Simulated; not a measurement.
# VO4Lu, B3LYP: a self-consistent calculation at fixed positions

Program: an electronic-structure code (development build), plane waves with its own PAW datasets. The system is an isolated atom, molecule or cluster in a periodic box.

## Input

Lengths are in Å, energies in eV and positions fractional. Keys for the starting density, mixing and convergence are left out.

```yaml
crystal:
  lattice:
    - [14.18595, 0.0, 0.0]
    - [0.0, 14.18595, 0.0]
    - [0.0, 0.0, 14.18595]
  atoms:
    - { symbol: V, position: [0.5, 0.5, 0.5] }
    - { symbol: O, position: [0.5, 0.5, 0.61715559] }
    - { symbol: O, position: [0.599046946, 0.557184795, 0.459336643] }
    - { symbol: O, position: [0.400973806, 0.557148852, 0.459336643] }
    - { symbol: O, position: [0.500041503, 0.38563041, 0.459336643] }
    - { symbol: Lu, position: [0.707535827, 0.619796934, 0.367911235] }
kpoints:
  mp_grid: { grid: [1, 1, 1], shift: [0, 0, 0] }
magnetization:
  spin_polarized: false
scf:
  occupations: { method: fermi_dirac }
hamiltonian:
  pseudopotentials: { kind: paw }
  xc: b3lyp
basis:
  ecutwfc: 420
```

## Result

- Free energy: -19934.8808 eV per cell, -3322.4801 eV per atom (its zero depends on the PAW datasets)
- Valence electrons: 62
- k-points at the start of the run: 1
- Spin: not polarised

Electrons near each atom are the smooth valence density's integral over a sphere (radii in Å: V 1.40, O 0.95, Lu 1.40). The spheres may overlap, only waves up to 11 Å⁻¹ are summed, and the values aren't ionic charges.

| Atom | Electrons |
|---|---|
| V 1 | 14.84 |
| O 2 | 5.58 |
| O 3 | 5.74 |
| O 4 | 5.51 |
| O 5 | 5.51 |
| Lu 6 | 22.55 |

Long-wave Fourier components of the smooth valence density, as its integral over the cell times exp(-iG·r), in electrons:

| h k l | d, Å | Re | Im |
|---|---|---|---|
| 0 0 1 | 14.186 | -50.9 | -18.0 |
| 0 1 0 | 14.186 | -52.0 | 16.5 |
| 1 0 0 | 14.186 | -41.0 | 22.9 |
| 0 1 1 | 10.031 | 55.2 | 1.46 |
| 0 1 -1 | 10.031 | 31.6 | -23.5 |
| 1 0 1 | 10.031 | 52.6 | -10.7 |
| 1 0 -1 | 10.031 | 19.6 | -19.7 |
| 1 1 0 | 10.031 | 21.0 | -20.1 |
| 1 -1 0 | 10.031 | 51.7 | -12.7 |
| 1 1 1 | 8.190 | -36.8 | 21.6 |
| 1 1 -1 | 8.190 | -7.35 | 4.76 |
| 1 -1 1 | 8.190 | -51.3 | -5.14 |
| 1 -1 -1 | 8.190 | -33.5 | 22.3 |
| 0 0 2 | 7.093 | 25.4 | 25.2 |

This state isn't known to be the ground state.
